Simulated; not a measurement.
# Nd2Mg6, PBE +U: a self-consistent calculation at fixed positions

Program: an electronic-structure code (development build), plane waves with its own PAW datasets. The cell matches entry 1523650 of the Crystallography Open Database, at 0.974 times its volume per atom.

## Input

Lengths are in Å, energies in eV and positions fractional. Keys for the starting density, mixing and convergence are left out.

```yaml
crystal:
  lattice:
    - [3.66332183, 7.32664365, 3.66332183]
    - [3.66332183, 0.0, 3.66332183]
    - [-3.66332183, 0.0, 3.66332183]
  atoms:
    - { symbol: Nd, position: [0.0, 0.0, 0.0], spin: 3.0 }
    - { symbol: Nd, position: [0.5, 0.0, 0.5], spin: -3.0 }
    - { symbol: Mg, position: [0.0, 0.5, 0.5] }
    - { symbol: Mg, position: [0.5, 0.5, 0.0] }
    - { symbol: Mg, position: [0.25, 0.25, 0.0] }
    - { symbol: Mg, position: [0.75, 0.25, 0.5] }
    - { symbol: Mg, position: [0.25, 0.75, 0.5] }
    - { symbol: Mg, position: [0.75, 0.75, 0.0] }
kpoints:
  mp_grid: { grid: [3, 4, 4], shift: [0.5, 0.5, 0.0] }
magnetization:
  spin_polarized: true
scf:
  occupations: { method: fermi_dirac }
hamiltonian:
  pseudopotentials: { kind: paw }
  xc: pbe
  hubbard:
    projectors: all-electron-ortho-atomic
    sites: [{ species: Nd, l: f, u_eff: 7.49 }]
basis:
  ecutwfc: 420
```

## Result

- Free energy: -26204.2627 eV per cell, -3275.5328 eV per atom (its zero depends on the PAW datasets)
- Energy extrapolated to zero smearing: -26204.1957 eV per cell
- Valence electrons: 88
- k-points at the start of the run: 24 (the crystal's symmetry wasn't imposed)
- Spin: collinear
- Total spin moment of the cell: about 0.0 μB

Electrons near each atom are the smooth valence density's integral over a sphere (radii in Å: Nd 1.40, Mg 1.40). The spheres may overlap, only waves up to 11 Å⁻¹ are summed, and the values aren't ionic charges. The spin moments are the program's own, from other spheres that don't overlap.

| Atom | Electrons | Spin moment, μB |
|---|---|---|
| Nd 1 | 11.52 | 3.13 |
| Nd 2 | 11.52 | -3.13 |
| Mg 3 | 8.87 | 0.00 |
| Mg 4 | 8.87 | 0.00 |
| Mg 5 | 8.97 | 0.00 |
| Mg 6 | 8.97 | 0.00 |
| Mg 7 | 8.97 | 0.00 |
| Mg 8 | 8.97 | 0.00 |

Long-wave Fourier components of the smooth valence density, as its integral over the cell times exp(-iG·r), in electrons:

| h k l | d, Å | Re | Im |
|---|---|---|---|
| 0 1 0 | 4.230 | 1.91 | 0.00 |
| 1 0 1 | 4.230 | 1.92 | 0.00 |
| 1 0 -1 | 4.230 | 1.92 | 0.00 |
| 2 1 0 | 4.230 | 1.90 | 0.00 |
| 1 1 1 | 3.663 | 0.61 | 0.00 |
| 1 1 -1 | 3.663 | 0.61 | 0.00 |
| 2 0 0 | 3.663 | 0.62 | 0.00 |
| 0 0 2 | 2.590 | 50.0 | 0.00 |
| 2 2 0 | 2.590 | 50.0 | 0.00 |
| 1 -1 1 | 2.590 | 50.0 | 0.00 |
| 1 -1 -1 | 2.590 | 50.0 | 0.00 |
| 3 1 1 | 2.590 | 50.0 | 0.00 |
| 3 1 -1 | 2.590 | 50.0 | 0.00 |
| 0 1 2 | 2.209 | -4.17 | 0.00 |

This state isn't known to be the ground state. An open f shell has many self-consistent states, and a run often ends in a higher one.
